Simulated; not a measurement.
# In5YbRh, PBE +U: a self-consistent calculation at fixed positions

Program: an electronic-structure code (development build), plane waves with its own PAW datasets. The cell matches entry 1536989 of the Crystallography Open Database, at 1.022 times its volume per atom.

## Input

Lengths are in Å, energies in eV and positions fractional. Keys for the starting density, mixing and convergence are left out.

```yaml
crystal:
  lattice:
    - [4.62842182, 0.0, 0.0]
    - [0.0, 4.62842182, 0.0]
    - [0.0, 0.0, 7.49580327]
  atoms:
    - { symbol: In, position: [0.5, 0.5, 0.0] }
    - { symbol: Yb, position: [0.0, 0.0, 0.0] }
    - { symbol: Rh, position: [0.0, 0.0, 0.5] }
    - { symbol: In, position: [0.5, 0.0, 0.30078] }
    - { symbol: In, position: [0.0, 0.5, 0.30078] }
    - { symbol: In, position: [0.5, 0.0, 0.69922] }
    - { symbol: In, position: [0.0, 0.5, 0.69922] }
kpoints:
  mp_grid: { grid: [4, 4, 3], shift: [0.0, 0.0, 0.5] }
magnetization:
  spin_polarized: true
scf:
  occupations: { method: fermi_dirac, width: 0.0325 }
hamiltonian:
  pseudopotentials: { kind: paw }
  xc: pbe
  hubbard:
    projectors: all-electron-ortho-atomic
    sites:
      - { species: Rh, l: d, u_eff: 2.01 }
      - { species: Yb, l: f, u_eff: 6.26 }
basis:
  ecutwfc: 420
```

## Result

- Free energy: -48187.9324 eV per cell, -6883.9903 eV per atom (its zero depends on the PAW datasets)
- Energy extrapolated to zero smearing: -48187.9252 eV per cell
- Valence electrons: 106
- k-points at the start of the run: 12
- Spin: collinear, with every site's spin moment under 0.01 μB

Electrons near each atom are the smooth valence density's integral over a sphere (radii in Å: In 1.40, Yb 1.40, Rh 1.40). The spheres may overlap, only waves up to 11 Å⁻¹ are summed, and the values aren't ionic charges.

| Atom | Electrons |
|---|---|
| In 1 | 11.48 |
| Yb 2 | 22.18 |
| Rh 3 | 16.39 |
| In 4 | 11.50 |
| In 5 | 11.50 |
| In 6 | 11.50 |
| In 7 | 11.50 |

Long-wave Fourier components of the smooth valence density, as its integral over the cell times exp(-iG·r), in electrons:

| h k l | d, Å | Re | Im |
|---|---|---|---|
| 0 0 1 | 7.496 | 3.55 | 0.00 |
| 0 1 0 | 4.628 | 23.9 | 0.00 |
| 1 0 0 | 4.628 | 23.9 | 0.00 |
| 0 1 1 | 3.938 | -3.36 | 0.00 |
| 0 1 -1 | 3.938 | -3.36 | 0.00 |
| 1 0 1 | 3.938 | -3.36 | 0.00 |
| 1 0 -1 | 3.938 | -3.36 | 0.00 |
| 0 0 2 | 3.748 | 11.4 | 0.00 |
| 1 1 0 | 3.273 | 4.48 | 0.00 |
| 1 -1 0 | 3.273 | 4.48 | 0.00 |
| 1 1 1 | 2.999 | 22.7 | 0.00 |
| 1 1 -1 | 2.999 | 22.7 | 0.00 |
| 1 -1 1 | 2.999 | 22.7 | 0.00 |
| 1 -1 -1 | 2.999 | 22.7 | 0.00 |

This state isn't known to be the ground state.
